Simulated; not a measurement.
# Er12Rh4, PBEsol: a self-consistent calculation at fixed positions

Program: an electronic-structure code (development build), plane waves with its own PAW datasets. The cell matches entry 1525130 of the Crystallography Open Database, at 0.989 times its volume per atom.

## Input

Lengths are in Å, energies in eV and positions fractional. Keys for the starting density, mixing and convergence are left out.

```yaml
crystal:
  lattice:
    - [7.04942161, 0.0, 0.0]
    - [0.0, 9.20161252, 0.0]
    - [0.0, 0.0, 6.19551994]
  atoms:
    - { symbol: Er, position: [0.18, 0.061, 0.667] }
    - { symbol: Er, position: [0.32, 0.939, 0.167] }
    - { symbol: Er, position: [0.68, 0.439, 0.833] }
    - { symbol: Er, position: [0.82, 0.561, 0.333] }
    - { symbol: Er, position: [0.82, 0.939, 0.333] }
    - { symbol: Er, position: [0.68, 0.061, 0.833] }
    - { symbol: Er, position: [0.32, 0.561, 0.167] }
    - { symbol: Er, position: [0.18, 0.439, 0.667] }
    - { symbol: Er, position: [0.021, 0.25, 0.138] }
    - { symbol: Er, position: [0.479, 0.75, 0.638] }
    - { symbol: Er, position: [0.521, 0.25, 0.362] }
    - { symbol: Er, position: [0.979, 0.75, 0.862] }
    - { symbol: Rh, position: [0.389, 0.25, 0.937] }
    - { symbol: Rh, position: [0.111, 0.75, 0.437] }
    - { symbol: Rh, position: [0.889, 0.25, 0.563] }
    - { symbol: Rh, position: [0.611, 0.75, 0.063] }
kpoints:
  mp_grid: { grid: [3, 2, 3], shift: [0.5, 0.5, 0.5] }
magnetization:
  spin_polarized: false
scf:
  occupations: { method: fermi_dirac, width: 0.0205 }
  lower_state_search: "off"
hamiltonian:
  pseudopotentials: { kind: paw }
  xc: pbesol
basis:
  ecutwfc: 420
```

## Result

- Free energy: -169028.1413 eV per cell, -10564.2588 eV per atom (its zero depends on the PAW datasets)
- Energy extrapolated to zero smearing: -169027.8097 eV per cell
- Valence electrons: 332
- k-points at the start of the run: 4
- Spin: not polarised

Electrons near each atom are the smooth valence density's integral over a sphere (radii in Å: Er 1.40, Rh 1.40). The spheres may overlap, only waves up to 11 Å⁻¹ are summed, and the values aren't ionic charges.

| Atom | Electrons |
|---|---|
| Er 1 | 20.10 |
| Er 2 | 20.10 |
| Er 3 | 20.10 |
| Er 4 | 20.10 |
| Er 5 | 20.10 |
| Er 6 | 20.10 |
| Er 7 | 20.10 |
| Er 8 | 20.10 |
| Er 9 | 20.07 |
| Er 10 | 20.07 |
| Er 11 | 20.07 |
| Er 12 | 20.07 |
| Rh 13 | 16.35 |
| Rh 14 | 16.35 |
| Rh 15 | 16.35 |
| Rh 16 | 16.35 |

Long-wave Fourier components of the smooth valence density, as its integral over the cell times exp(-iG·r), in electrons:

| h k l | d, Å | Re | Im |
|---|---|---|---|
| 0 1 1 | 5.139 | 13.9 | 0.00 |
| 0 1 -1 | 5.139 | -13.9 | 0.00 |
| 1 0 1 | 4.654 | -23.9 | 0.00 |
| 1 0 -1 | 4.654 | -23.9 | 0.00 |
| 0 2 0 | 4.601 | -24.1 | 0.00 |
| 1 1 1 | 4.153 | -14.2 | 0.00 |
| 1 1 -1 | 4.153 | -14.2 | 0.00 |
| 1 -1 1 | 4.153 | 14.2 | 0.00 |
| 1 -1 -1 | 4.153 | 14.2 | 0.00 |
| 2 0 0 | 3.525 | -11.2 | 0.00 |
| 2 1 0 | 3.292 | -6.09 | 0.00 |
| 2 -1 0 | 3.292 | 6.09 | 0.00 |
| 1 2 1 | 3.272 | -25.5 | 0.00 |
| 1 2 -1 | 3.272 | -25.5 | 0.00 |

This state isn't known to be the ground state.
